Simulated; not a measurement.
# Co4N2, LDA: a self-consistent calculation at fixed positions

Program: an electronic-structure code (development build), plane waves with its own PAW datasets. The cell matches entry 1528414 of the Crystallography Open Database, at 0.976 times its volume per atom.

## Input

Lengths are in Å, energies in eV and positions fractional. Keys for the starting density, mixing and convergence are left out.

```yaml
crystal:
  lattice:
    - [2.829968, 0.0, 0.0]
    - [0.0, 4.567618, 0.0]
    - [0.0, 0.0, 4.308473]
  atoms:
    - { symbol: Co, position: [0.0, 0.325, 0.261] }
    - { symbol: Co, position: [0.5, 0.175, 0.761] }
    - { symbol: Co, position: [0.0, 0.675, 0.739] }
    - { symbol: Co, position: [0.5, 0.825, 0.239] }
    - { symbol: "N", position: [0.0, 0.0, 0.0] }
    - { symbol: "N", position: [0.5, 0.5, 0.5] }
kpoints:
  mp_grid: { grid: [6, 4, 4], shift: [0.0, 0.5, 0.5] }
magnetization:
  spin_polarized: true
  magnetic_field: 96.22
scf:
  occupations: { method: fermi_dirac }
hamiltonian:
  pseudopotentials: { kind: paw }
  xc: lda
basis:
  ecutwfc: 420
```

## Result

- Free energy: -20999.3677 eV per cell, -3499.8946 eV per atom (its zero depends on the PAW datasets)
- Energy extrapolated to zero smearing: -20999.2744 eV per cell
- Valence electrons: 78
- k-points at the start of the run: 16
- Spin: collinear
- Total spin moment of the cell: about 0.1 μB

Electrons near each atom are the smooth valence density's integral over a sphere (radii in Å: Co 1.39, N 1.02). The spheres may overlap, only waves up to 11 Å⁻¹ are summed, and the values aren't ionic charges. The spin moments are the program's own, from other spheres that don't overlap.

| Atom | Electrons | Spin moment, μB |
|---|---|---|
| Co 1 | 17.51 | 0.03 |
| Co 2 | 17.51 | 0.03 |
| Co 3 | 17.51 | 0.03 |
| Co 4 | 17.51 | 0.03 |
| N 5 | 5.13 | 0.00 |
| N 6 | 5.13 | 0.00 |

Long-wave Fourier components of the smooth valence density, as its integral over the cell times exp(-iG·r), in electrons:

| h k l | d, Å | Re | Im |
|---|---|---|---|
| 0 1 1 | 3.134 | 8.27 | 0.00 |
| 0 1 -1 | 3.134 | 8.27 | 0.00 |
| 1 1 0 | 2.406 | -14.7 | 0.00 |
| 1 -1 0 | 2.406 | -14.7 | 0.00 |
| 1 0 1 | 2.365 | 2.17 | 0.00 |
| 1 0 -1 | 2.365 | 2.17 | 0.00 |
| 0 2 0 | 2.284 | -20.0 | 0.00 |
| 0 0 2 | 2.154 | -35.7 | 0.00 |
| 1 1 1 | 2.100 | -35.5 | 0.00 |
| 1 1 -1 | 2.100 | 35.5 | 0.00 |
| 1 -1 1 | 2.100 | 35.5 | 0.00 |
| 1 -1 -1 | 2.100 | -35.5 | 0.00 |
| 0 2 1 | 2.018 | 31.1 | 0.00 |
| 0 2 -1 | 2.018 | -31.1 | 0.00 |

This state isn't known to be the ground state.
